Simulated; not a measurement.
# Er3In6Os6, PBE: a self-consistent calculation at fixed positions

Program: an electronic-structure code (development build), plane waves with its own PAW datasets. The cell is a slab in vacuum. It was generated, and needn't be a real material.

## Input

Lengths are in Å, energies in eV and positions fractional. Keys for the starting density, mixing and convergence are left out.

```yaml
crystal:
  lattice:
    - [6.211615, 0.0, 0.0]
    - [1.670419, 4.169161, 0.0]
    - [0.0, 0.0, 20.107363]
  atoms:
    - { symbol: Er, position: [0.229124, 0.869032, 0.1793] }
    - { symbol: Er, position: [0.563473, 0.622886, 0.375135] }
    - { symbol: Er, position: [0.870978, 0.397702, 0.585526] }
    - { symbol: In, position: [0.320914, 0.300009, 0.050189] }
    - { symbol: In, position: [0.631742, 0.130084, 0.255846] }
    - { symbol: In, position: [0.921273, 0.953407, 0.459805] }
    - { symbol: In, position: [0.895248, 0.531092, 0.102438] }
    - { symbol: In, position: [0.200025, 0.330437, 0.307614] }
    - { symbol: In, position: [0.496002, 0.119205, 0.512412] }
    - { symbol: Os, position: [0.526608, 0.73702, 0.025723] }
    - { symbol: Os, position: [0.826227, 0.517862, 0.230444] }
    - { symbol: Os, position: [0.112096, 0.355199, 0.436471] }
    - { symbol: Os, position: [0.655148, 0.150569, 0.132053] }
    - { symbol: Os, position: [0.972197, 0.92652, 0.331556] }
    - { symbol: Os, position: [0.290045, 0.721482, 0.538277] }
kpoints:
  mp_grid: { grid: [3, 4, 1], shift: [0.5, 0.0, 0.0] }
magnetization:
  spin_polarized: false
scf:
  occupations: { method: fermi_dirac }
  lower_state_search: "off"
hamiltonian:
  pseudopotentials: { kind: paw }
  xc: pbe
basis:
  ecutwfc: 420
```

## Result

- Free energy: -138139.1317 eV per cell, -9209.2754 eV per atom (its zero depends on the PAW datasets)
- Energy extrapolated to zero smearing: -138138.0324 eV per cell
- Valence electrons: 240
- k-points at the start of the run: 7
- Spin: not polarised

Electrons near each atom are the smooth valence density's integral over a sphere (radii in Å: Er 1.40, In 1.40, Os 1.40). The spheres may overlap, only waves up to 11 Å⁻¹ are summed, and the values aren't ionic charges.

| Atom | Electrons |
|---|---|
| Er 1 | 19.87 |
| Er 2 | 19.87 |
| Er 3 | 19.88 |
| In 4 | 11.87 |
| In 5 | 12.12 |
| In 6 | 11.99 |
| In 7 | 11.82 |
| In 8 | 11.89 |
| In 9 | 11.78 |
| Os 10 | 14.65 |
| Os 11 | 14.81 |
| Os 12 | 14.77 |
| Os 13 | 14.76 |
| Os 14 | 14.81 |
| Os 15 | 14.65 |

Long-wave Fourier components of the smooth valence density, as its integral over the cell times exp(-iG·r), in electrons:

| h k l | d, Å | Re | Im |
|---|---|---|---|
| 0 0 1 | 20.107 | -41.9 | -109 |
| 0 0 2 | 10.054 | 26.2 | -26.4 |
| 0 0 3 | 6.702 | -15.5 | -3.39 |
| 1 0 0 | 5.766 | 2.26 | 7.54 |
| 1 0 1 | 5.543 | -20.6 | -0.43 |
| 1 0 -1 | 5.543 | -28.9 | 1.26 |
| 0 0 4 | 5.027 | -0.63 | -28.0 |
| 1 0 2 | 5.002 | -7.32 | -10.3 |
| 1 0 -2 | 5.002 | -21.0 | -14.2 |
| 1 0 3 | 4.371 | -17.1 | 19.6 |
| 1 0 -3 | 4.371 | -1.91 | -3.77 |
| 1 1 0 | 4.201 | 0.45 | -22.9 |
| 0 1 0 | 4.169 | -13.1 | -0.88 |
| 1 1 1 | 4.112 | -8.73 | 2.33 |

This state isn't known to be the ground state.
